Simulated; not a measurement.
# K2Tb2S4, PBE +U: a self-consistent calculation at fixed positions

Program: an electronic-structure code (development build), plane waves with its own PAW datasets. The cell matches entry 2020011 of the Crystallography Open Database, at 0.983 times its volume per atom.

## Input

Lengths are in Å, energies in eV and positions fractional. Keys for the starting density, mixing and convergence are left out.

```yaml
crystal:
  lattice:
    - [0.0, 2.32619921, 14.50643124]
    - [4.02908919, 0.0, 0.0]
    - [0.0, -2.32619921, 7.25321562]
  atoms:
    - { symbol: K, position: [0.0, 0.0, 0.0] }
    - { symbol: K, position: [0.5, 0.5, 0.0] }
    - { symbol: Tb, position: [0.0, 0.5, 0.5] }
    - { symbol: Tb, position: [0.5, 0.0, 0.5] }
    - { symbol: S, position: [0.23463, 0.0, 0.23463] }
    - { symbol: S, position: [0.73463, 0.5, 0.23463] }
    - { symbol: S, position: [0.26537, 0.5, 0.76537] }
    - { symbol: S, position: [0.76537, 0.0, 0.76537] }
kpoints:
  mp_grid: { grid: [3, 5, 5], shift: [0.5, 0.0, 0.5] }
magnetization:
  spin_polarized: true
scf:
  occupations: { method: fermi_dirac }
hamiltonian:
  pseudopotentials: { kind: paw }
  xc: pbe
  hubbard:
    projectors: all-electron-ortho-atomic
    sites: [{ species: Tb, l: f, u_eff: 3.09 }]
basis:
  ecutwfc: 420
```

## Result

- Free energy: -26585.8306 eV per cell, -3323.2288 eV per atom (its zero depends on the PAW datasets)
- Energy extrapolated to zero smearing: -26585.8306 eV per cell
- Valence electrons: 80
- k-points at the start of the run: 38 (the crystal's symmetry wasn't imposed)
- Spin: collinear
- Total spin moment of the cell: about 0.0 μB

Electrons near each atom are the smooth valence density's integral over a sphere (radii in Å: K 1.40, Tb 1.40, S 1.32). The spheres may overlap, only waves up to 11 Å⁻¹ are summed, and the values aren't ionic charges. The spin moments are the program's own, from other spheres that don't overlap.

| Atom | Electrons | Spin moment, μB |
|---|---|---|
| K 1 | 7.87 | 0.00 |
| K 2 | 7.87 | 0.00 |
| Tb 3 | 16.68 | -5.94 |
| Tb 4 | 16.68 | 5.94 |
| S 5 | 5.41 | 0.00 |
| S 6 | 5.41 | 0.00 |
| S 7 | 5.41 | 0.00 |
| S 8 | 5.41 | 0.00 |

Long-wave Fourier components of the smooth valence density, as its integral over the cell times exp(-iG·r), in electrons:

| h k l | d, Å | Re | Im |
|---|---|---|---|
| 2 0 1 | 7.253 | -24.3 | 0.00 |
| 4 0 2 | 3.627 | 25.9 | 0.00 |
| 0 0 1 | 3.445 | -12.6 | 0.00 |
| 1 1 0 | 3.445 | -12.6 | 0.00 |
| 1 -1 0 | 3.445 | -12.6 | 0.00 |
| 2 0 0 | 3.323 | 23.3 | 0.00 |
| 1 1 1 | 3.323 | 23.3 | 0.00 |
| 1 -1 1 | 3.323 | 23.3 | 0.00 |
| 2 0 2 | 2.937 | 42.2 | 0.00 |
| 3 1 1 | 2.937 | 42.2 | 0.00 |
| 3 -1 1 | 2.937 | 42.2 | 0.00 |
| 4 0 1 | 2.722 | -7.89 | 0.00 |
| 3 1 2 | 2.722 | -7.89 | 0.00 |
| 3 -1 2 | 2.722 | -7.89 | 0.00 |

This state isn't known to be the ground state. An open f shell has many self-consistent states, and a run often ends in a higher one.
